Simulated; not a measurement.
# C8Pd4, PBE: a self-consistent calculation at fixed positions

Program: an electronic-structure code (development build), plane waves with its own PAW datasets. The cell is a known structure type with other elements put in, then strained and with its atoms displaced. It was generated, and needn't be a real material.

## Input

Lengths are in Å, energies in eV and positions fractional. Keys for the starting density, mixing and convergence are left out.

```yaml
crystal:
  lattice:
    - [4.38323, -0.015914, -0.004128]
    - [-0.020457, 5.657356, -0.044212]
    - [-1.054899, -0.030527, 4.367183]
  atoms:
    - { symbol: C, position: [0.004854, 0.081906, 0.265212] }
    - { symbol: C, position: [0.991978, 0.583277, 0.237619] }
    - { symbol: C, position: [0.979133, 0.916869, 0.726122] }
    - { symbol: C, position: [0.01473, 0.415156, 0.753686] }
    - { symbol: C, position: [0.537, 0.333929, 0.247509] }
    - { symbol: C, position: [0.458229, 0.827953, 0.245645] }
    - { symbol: C, position: [0.463114, 0.672161, 0.744448] }
    - { symbol: C, position: [0.539176, 0.161155, 0.773806] }
    - { symbol: Pd, position: [0.228082, 0.621841, 0.995678] }
    - { symbol: Pd, position: [0.760866, 0.129678, 0.50062] }
    - { symbol: Pd, position: [0.760186, 0.375226, 0.009196] }
    - { symbol: Pd, position: [0.234539, 0.879522, 0.490423] }
kpoints:
  mp_grid: { grid: [4, 3, 4], shift: [0.0, 0.0, 0.5] }
magnetization:
  spin_polarized: false
scf:
  occupations: { method: fermi_dirac }
  lower_state_search: "off"
hamiltonian:
  pseudopotentials: { kind: paw }
  xc: pbe
basis:
  ecutwfc: 420
```

## Result

- Free energy: -29841.9484 eV per cell, -2486.8290 eV per atom (its zero depends on the PAW datasets)
- Energy extrapolated to zero smearing: -29841.8434 eV per cell
- Valence electrons: 104
- k-points at the start of the run: 24
- Spin: not polarised

Electrons near each atom are the smooth valence density's integral over a sphere (radii in Å: C 1.06, Pd 1.40). The spheres may overlap, only waves up to 11 Å⁻¹ are summed, and the values aren't ionic charges.

| Atom | Electrons |
|---|---|
| C 1 | 4.50 |
| C 2 | 4.53 |
| C 3 | 4.35 |
| C 4 | 4.33 |
| C 5 | 4.53 |
| C 6 | 4.46 |
| C 7 | 4.21 |
| C 8 | 4.30 |
| Pd 9 | 19.91 |
| Pd 10 | 19.82 |
| Pd 11 | 19.92 |
| Pd 12 | 19.89 |

Long-wave Fourier components of the smooth valence density, as its integral over the cell times exp(-iG·r), in electrons:

| h k l | d, Å | Re | Im |
|---|---|---|---|
| 0 1 0 | 5.657 | -0.13 | -0.66 |
| 0 0 1 | 4.366 | 0.03 | -1.29 |
| 1 0 0 | 4.260 | 5.52 | 0.27 |
| 1 0 -1 | 3.487 | -0.43 | 0.19 |
| 0 1 -1 | 3.483 | -36.4 | 0.05 |
| 0 1 1 | 3.430 | -36.4 | -0.02 |
| 1 -1 0 | 3.420 | -37.3 | -0.80 |
| 1 1 0 | 3.385 | 36.3 | 0.62 |
| 1 1 -1 | 2.974 | -1.20 | 2.40 |
| 1 -1 -1 | 2.964 | -0.73 | -0.83 |
| 0 2 0 | 2.828 | 0.37 | -0.02 |
| 1 0 1 | 2.743 | -0.13 | -0.01 |
| 1 -1 1 | 2.484 | -5.66 | 0.40 |
| 1 1 1 | 2.452 | -5.60 | 0.01 |

This state isn't known to be the ground state.
